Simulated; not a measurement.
# Te2RuLi6, a composed functional: a self-consistent calculation at fixed positions

Program: an electronic-structure code (development build), plane waves with its own PAW datasets. The cell is a known structure type with other elements put in, at an estimated volume. It was generated, and needn't be a real material.

## Input

Lengths are in Å, energies in eV and positions fractional. Keys for the starting density, mixing and convergence are left out.

```yaml
crystal:
  lattice:
    - [6.973617, 0.0, 0.0]
    - [-3.486809, 6.039334, 0.0]
    - [0.0, 0.0, 3.532982]
  atoms:
    - { symbol: Te, position: [0.3333, 0.6667, 0.0] }
    - { symbol: Te, position: [0.6667, 0.3333, 0.0] }
    - { symbol: Ru, position: [0.0, 0.0, 0.5] }
    - { symbol: Li, position: [0.6126, 0.0, 0.5] }
    - { symbol: Li, position: [0.3874, 0.3874, 0.5] }
    - { symbol: Li, position: [0.0, 0.6126, 0.5] }
    - { symbol: Li, position: [0.2386, 0.0, 0.0] }
    - { symbol: Li, position: [0.7614, 0.7614, 0.0] }
    - { symbol: Li, position: [0.0, 0.2386, 0.0] }
kpoints:
  mp_grid: { grid: [2, 2, 4], shift: [0, 0, 0] }
magnetization:
  spin_polarized: false
scf:
  occupations: { method: fermi_dirac }
hamiltonian:
  pseudopotentials: { kind: paw }
  xc:
    exchange: pbe
    correlation: pbe
    exx: { coeff: 0.332, omega: 0.176 }
basis:
  ecutwfc: 420
```

## Result

The hybrid ran on the mesh above. Its free energy and density were then corrected to a 3×3×5 mesh, by adding the change that a PBE run showed between the two meshes.

- Free energy: -21082.7751 eV per cell, -2342.5306 eV per atom (its zero depends on the PAW datasets)
- Valence electrons: 66
- k-points at the start of the run: 9
- Spin: not polarised

Electrons near each atom are the smooth valence density's integral over a sphere (radii in Å: Te 1.40, Ru 1.40, Li 1.40). The spheres may overlap, only waves up to 11 Å⁻¹ are summed, and the values aren't ionic charges.

| Atom | Electrons |
|---|---|
| Te 1 | 14.23 |
| Te 2 | 14.23 |
| Ru 3 | 15.16 |
| Li 4 | 2.79 |
| Li 5 | 2.79 |
| Li 6 | 2.79 |
| Li 7 | 3.07 |
| Li 8 | 3.05 |
| Li 9 | 3.07 |

Long-wave Fourier components of the smooth valence density, as its integral over the cell times exp(-iG·r), in electrons:

| h k l | d, Å | Re | Im |
|---|---|---|---|
| 1 0 0 | 6.039 | 2.01 | 0.00 |
| 0 1 0 | 6.039 | 2.01 | 0.00 |
| 1 -1 0 | 6.039 | 1.97 | 0.00 |
| 0 0 1 | 3.533 | 10.5 | 0.00 |
| 1 1 0 | 3.487 | 27.9 | 0.88 |
| 2 -1 0 | 3.487 | 27.8 | -0.90 |
| 1 -2 0 | 3.487 | 27.8 | 0.90 |
| 0 1 1 | 3.050 | -16.4 | -0.01 |
| 0 1 -1 | 3.050 | -16.4 | -0.01 |
| 1 0 1 | 3.050 | -16.4 | -0.01 |
| 1 0 -1 | 3.050 | -16.4 | -0.01 |
| 1 -1 1 | 3.050 | -16.4 | 0.00 |
| 1 -1 -1 | 3.050 | -16.4 | 0.00 |
| 2 0 0 | 3.020 | 0.92 | 0.00 |

This state isn't known to be the ground state.
